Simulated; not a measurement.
# ThSi2Mn2, PBE: a self-consistent calculation at fixed positions

Program: an electronic-structure code (development build), plane waves with its own PAW datasets. The cell matches entry 2310520 of the Crystallography Open Database, at 1.016 times its volume per atom.

## Input

Lengths are in Å, energies in eV and positions fractional. Keys for the starting density, mixing and convergence are left out.

```yaml
crystal:
  lattice:
    - [0.0, 4.041822, 0.0]
    - [4.041822, 0.0, 0.0]
    - [2.020911, 2.020911, -5.273668]
  atoms:
    - { symbol: Th, position: [0.0, 0.0, 0.0] }
    - { symbol: Si, position: [0.386, 0.386, 0.228] }
    - { symbol: Si, position: [0.614, 0.614, 0.772] }
    - { symbol: Mn, position: [0.75, 0.25, 0.5] }
    - { symbol: Mn, position: [0.25, 0.75, 0.5] }
kpoints:
  mp_grid: { grid: [5, 5, 4], shift: [0.5, 0.5, 0.5] }
magnetization:
  spin_polarized: false
scf:
  occupations: { method: fermi_dirac }
  lower_state_search: "off"
hamiltonian:
  pseudopotentials: { kind: paw }
  xc: pbe
basis:
  ecutwfc: 420
```

## Result

- Free energy: -22305.1162 eV per cell, -4461.0232 eV per atom (its zero depends on the PAW datasets)
- Energy extrapolated to zero smearing: -22304.9741 eV per cell
- Valence electrons: 50
- k-points at the start of the run: 30
- Spin: not polarised

Electrons near each atom are the smooth valence density's integral over a sphere (radii in Å: Th 1.40, Si 1.40, Mn 1.40). The spheres may overlap, only waves up to 11 Å⁻¹ are summed, and the values aren't ionic charges.

| Atom | Electrons |
|---|---|
| Th 1 | 8.55 |
| Si 2 | 3.70 |
| Si 3 | 3.70 |
| Mn 4 | 14.59 |
| Mn 5 | 14.59 |

Long-wave Fourier components of the smooth valence density, as its integral over the cell times exp(-iG·r), in electrons:

| h k l | d, Å | Re | Im |
|---|---|---|---|
| 0 0 1 | 5.274 | -17.6 | 0.00 |
| 0 1 0 | 3.774 | 2.91 | 0.00 |
| 0 1 1 | 3.774 | 2.91 | 0.00 |
| 1 0 0 | 3.774 | 2.91 | 0.00 |
| 1 0 1 | 3.774 | 2.91 | 0.00 |
| 1 1 1 | 2.858 | -14.9 | 0.00 |
| 1 -1 0 | 2.858 | -14.9 | 0.00 |
| 0 1 2 | 2.653 | 3.62 | 0.00 |
| 0 1 -1 | 2.653 | 3.63 | 0.00 |
| 1 0 2 | 2.653 | 3.62 | 0.00 |
| 1 0 -1 | 2.653 | 3.63 | 0.00 |
| 0 0 2 | 2.637 | 20.4 | 0.00 |
| 1 1 0 | 2.513 | 20.9 | 0.00 |
| 1 1 2 | 2.513 | 20.9 | 0.00 |

This state isn't known to be the ground state.
